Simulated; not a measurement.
# Sc3OsC4, PBEsol: a self-consistent calculation at fixed positions

Program: an electronic-structure code (development build), plane waves with its own PAW datasets. The cell is strained, with displaced atoms. It was generated, and needn't be a real material.

## Input

Lengths are in Å, energies in eV and positions fractional. Keys for the starting density, mixing and convergence are left out.

```yaml
crystal:
  lattice:
    - [-0.011322, 4.466117, -0.002472]
    - [3.291262, -0.00841, 0.02947]
    - [1.585243, 2.232264, -6.16582]
  atoms:
    - { symbol: Sc, position: [0.503747, 0.034304, 0.007775] }
    - { symbol: Sc, position: [0.195169, 0.201241, 0.623487] }
    - { symbol: Sc, position: [0.798377, 0.791787, 0.396124] }
    - { symbol: Os, position: [0.992179, 0.47605, 0.999285] }
    - { symbol: C, position: [0.529876, 0.392729, 0.254385] }
    - { symbol: C, position: [0.19669, 0.362067, 0.272988] }
    - { symbol: C, position: [0.474816, 0.631555, 0.748567] }
    - { symbol: C, position: [0.784997, 0.638488, 0.754383] }
kpoints:
  mp_grid: { grid: [4, 6, 3], shift: [0.0, 0.0, 0.5] }
magnetization:
  spin_polarized: false
scf:
  occupations: { method: fermi_dirac }
  lower_state_search: "off"
hamiltonian:
  pseudopotentials: { kind: paw }
  xc: pbesol
basis:
  ecutwfc: 420
```

## Result

- Free energy: -18575.6771 eV per cell, -2321.9596 eV per atom (its zero depends on the PAW datasets)
- Energy extrapolated to zero smearing: -18575.6332 eV per cell
- Valence electrons: 65
- k-points at the start of the run: 38
- Spin: not polarised

Electrons near each atom are the smooth valence density's integral over a sphere (radii in Å: Sc 1.40, Os 1.40, C 1.06). The spheres may overlap, only waves up to 11 Å⁻¹ are summed, and the values aren't ionic charges.

| Atom | Electrons |
|---|---|
| Sc 1 | 10.17 |
| Sc 2 | 9.95 |
| Sc 3 | 9.95 |
| Os 4 | 15.17 |
| C 5 | 4.14 |
| C 6 | 4.09 |
| C 7 | 4.21 |
| C 8 | 4.25 |

Long-wave Fourier components of the smooth valence density, as its integral over the cell times exp(-iG·r), in electrons:

| h k l | d, Å | Re | Im |
|---|---|---|---|
| 0 0 1 | 6.179 | 8.52 | 0.51 |
| 1 0 1 | 4.202 | 5.18 | 1.11 |
| 1 0 0 | 4.199 | 4.63 | 1.06 |
| 0 1 0 | 3.194 | -6.10 | -2.54 |
| 0 1 1 | 3.166 | -4.31 | -2.91 |
| 0 0 2 | 3.089 | 8.19 | 0.15 |
| 1 0 2 | 3.029 | -4.76 | 2.47 |
| 1 0 -1 | 3.026 | -4.63 | 0.00 |
| 1 -1 0 | 2.656 | 2.75 | -0.05 |
| 1 1 1 | 2.643 | 2.21 | -0.47 |
| 0 1 -1 | 2.594 | -5.37 | -2.77 |
| 0 1 2 | 2.549 | -6.27 | -2.71 |
| 1 -1 1 | 2.453 | -20.6 | 0.21 |
| 1 1 0 | 2.442 | -20.8 | -1.01 |

This state isn't known to be the ground state.
